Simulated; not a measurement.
# Cd2Na2O4H8, LDA: a self-consistent calculation at fixed positions

Program: an electronic-structure code (development build), plane waves with its own PAW datasets. The cell is a slab in vacuum. It was generated, and needn't be a real material.

## Input

Lengths are in Å, energies in eV and positions fractional. Keys for the starting density, mixing and convergence are left out.

```yaml
crystal:
  lattice:
    - [6.735395, 0.0, 0.0]
    - [-2.240448, -6.360958, 0.0]
    - [0.0, 0.0, 18.62623715]
  atoms:
    - { symbol: Cd, position: [0.049159, 0.597366, 0.53346199] }
    - { symbol: Cd, position: [0.677934, 0.961191, 0.4648923] }
    - { symbol: Na, position: [0.395583, 0.506892, 0.45321665] }
    - { symbol: Na, position: [0.332267, 0.057591, 0.54698907] }
    - { symbol: O, position: [0.04976, 0.125009, 0.59955902] }
    - { symbol: O, position: [0.680861, 0.433049, 0.40044098] }
    - { symbol: O, position: [0.516157, 0.404888, 0.5566707] }
    - { symbol: O, position: [0.209415, 0.152405, 0.44434394] }
    - { symbol: H, position: [0.494456, 0.461604, 0.59830917] }
    - { symbol: H, position: [0.23702, 0.097845, 0.40110565] }
    - { symbol: H, position: [0.662238, 0.433255, 0.55321373] }
    - { symbol: H, position: [0.071296, 0.127649, 0.44619454] }
    - { symbol: H, position: [0.942862, 0.036523, 0.56973143] }
    - { symbol: H, position: [0.783329, 0.521883, 0.42849419] }
    - { symbol: H, position: [0.053299, 0.260893, 0.58948891] }
    - { symbol: H, position: [0.674011, 0.301989, 0.41002098] }
kpoints:
  mp_grid: { grid: [3, 3, 1], shift: [0.5, 0.5, 0.0] }
magnetization:
  spin_polarized: false
scf:
  occupations: { method: fermi_dirac }
hamiltonian:
  pseudopotentials: { kind: paw }
  xc: lda
basis:
  ecutwfc: 420
efield:
  axis: 3
  dipole_correction: true
```

## Result

- Free energy: -21512.8642 eV per cell, -1344.5540 eV per atom (its zero depends on the PAW datasets)
- Energy extrapolated to zero smearing: -21512.7776 eV per cell
- Valence electrons: 90
- k-points at the start of the run: 5
- Spin: not polarised

Electrons near each atom are the smooth valence density's integral over a sphere (radii in Å: Cd 1.40, Na 1.40, O 0.95, H 0.66). The spheres may overlap, only waves up to 11 Å⁻¹ are summed, and the values aren't ionic charges.

| Atom | Electrons |
|---|---|
| Cd 1 | 18.69 |
| Cd 2 | 18.69 |
| Na 3 | 8.41 |
| Na 4 | 8.44 |
| O 5 | 6.02 |
| O 6 | 6.10 |
| O 7 | 6.08 |
| O 8 | 6.10 |
| H 9 | 1.24 |
| H 10 | 1.14 |
| H 11 | 1.12 |
| H 12 | 1.28 |
| H 13 | 1.10 |
| H 14 | 1.20 |
| H 15 | 1.16 |
| H 16 | 1.28 |

Long-wave Fourier components of the smooth valence density, as its integral over the cell times exp(-iG·r), in electrons:

| h k l | d, Å | Re | Im |
|---|---|---|---|
| 0 0 1 | 18.626 | -83.4 | -0.17 |
| 0 0 2 | 9.313 | 65.5 | 0.30 |
| 0 1 0 | 6.361 | -1.01 | -5.21 |
| 1 0 0 | 6.353 | -1.39 | -1.66 |
| 0 0 3 | 6.209 | -42.0 | -0.38 |
| 0 1 1 | 6.020 | 0.87 | 3.29 |
| 0 1 -1 | 6.020 | 0.50 | 3.34 |
| 1 0 1 | 6.013 | 8.81 | 10.0 |
| 1 0 -1 | 6.013 | -5.73 | -6.24 |
| 1 -1 0 | 5.501 | 1.35 | -0.80 |
| 1 -1 1 | 5.275 | 3.39 | -1.65 |
| 1 -1 -1 | 5.275 | -3.03 | 1.46 |
| 0 1 2 | 5.253 | 0.10 | 3.15 |
| 0 1 -2 | 5.253 | 0.20 | -0.03 |

This state isn't known to be the ground state.
